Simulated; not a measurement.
# Sm2Au2Ge2, a composed functional: a self-consistent calculation at fixed positions

Program: an electronic-structure code (development build), plane waves with its own PAW datasets. The cell is a known structure type with other elements put in, at an estimated volume. It was generated, and needn't be a real material.

## Input

Lengths are in Å, energies in eV and positions fractional. Keys for the starting density, mixing and convergence are left out.

```yaml
crystal:
  lattice:
    - [4.47091, 0.0, 0.0]
    - [-2.235455, 3.871926, 0.0]
    - [0.0, 0.0, 8.176795]
  atoms:
    - { symbol: Sm, position: [0.0, 0.0, 0.0096] }
    - { symbol: Sm, position: [0.0, 0.0, 0.5096] }
    - { symbol: Au, position: [0.3333, 0.6667, 0.25] }
    - { symbol: Au, position: [0.6666, 0.3333, 0.75] }
    - { symbol: Ge, position: [0.3333, 0.6667, 0.7773] }
    - { symbol: Ge, position: [0.6666, 0.3333, 0.2773] }
kpoints:
  mp_grid: { grid: [5, 5, 3], shift: [0.0, 0.0, 0.5] }
magnetization:
  spin_polarized: false
scf:
  occupations: { method: fermi_dirac }
  lower_state_search: "off"
hamiltonian:
  pseudopotentials: { kind: paw }
  xc: { exchange: { rpbe: 0.69, rpw86: 0.31 }, correlation: pbe }
basis:
  ecutwfc: 420
```

## Result

- Free energy: -51522.3456 eV per cell, -8587.0576 eV per atom (its zero depends on the PAW datasets)
- Energy extrapolated to zero smearing: -51521.6720 eV per cell
- Valence electrons: 98
- k-points at the start of the run: 24
- Spin: not polarised

Electrons near each atom are the smooth valence density's integral over a sphere (radii in Å: Sm 1.40, Au 1.40, Ge 1.40). The spheres may overlap, only waves up to 11 Å⁻¹ are summed, and the values aren't ionic charges.

| Atom | Electrons |
|---|---|
| Sm 1 | 13.63 |
| Sm 2 | 13.63 |
| Au 3 | 17.96 |
| Au 4 | 17.96 |
| Ge 5 | 13.03 |
| Ge 6 | 13.03 |

Long-wave Fourier components of the smooth valence density, as its integral over the cell times exp(-iG·r), in electrons:

| h k l | d, Å | Re | Im |
|---|---|---|---|
| 0 0 2 | 4.088 | -28.1 | 4.92 |
| 0 1 0 | 3.872 | -3.81 | 0.00 |
| 1 0 0 | 3.872 | -3.83 | -0.01 |
| 1 -1 0 | 3.872 | -3.83 | -0.01 |
| 0 1 1 | 3.499 | 4.92 | 3.15 |
| 0 1 -1 | 3.499 | -4.92 | 3.15 |
| 1 0 1 | 3.499 | -4.92 | -3.16 |
| 1 0 -1 | 3.499 | 4.92 | -3.15 |
| 1 -1 1 | 3.499 | 4.92 | 3.16 |
| 1 -1 -1 | 3.499 | -4.92 | 3.15 |
| 0 1 2 | 2.811 | 35.8 | -5.09 |
| 0 1 -2 | 2.811 | 35.8 | 5.09 |
| 1 0 2 | 2.811 | 35.8 | -5.08 |
| 1 0 -2 | 2.811 | 35.8 | 5.10 |

This state isn't known to be the ground state.
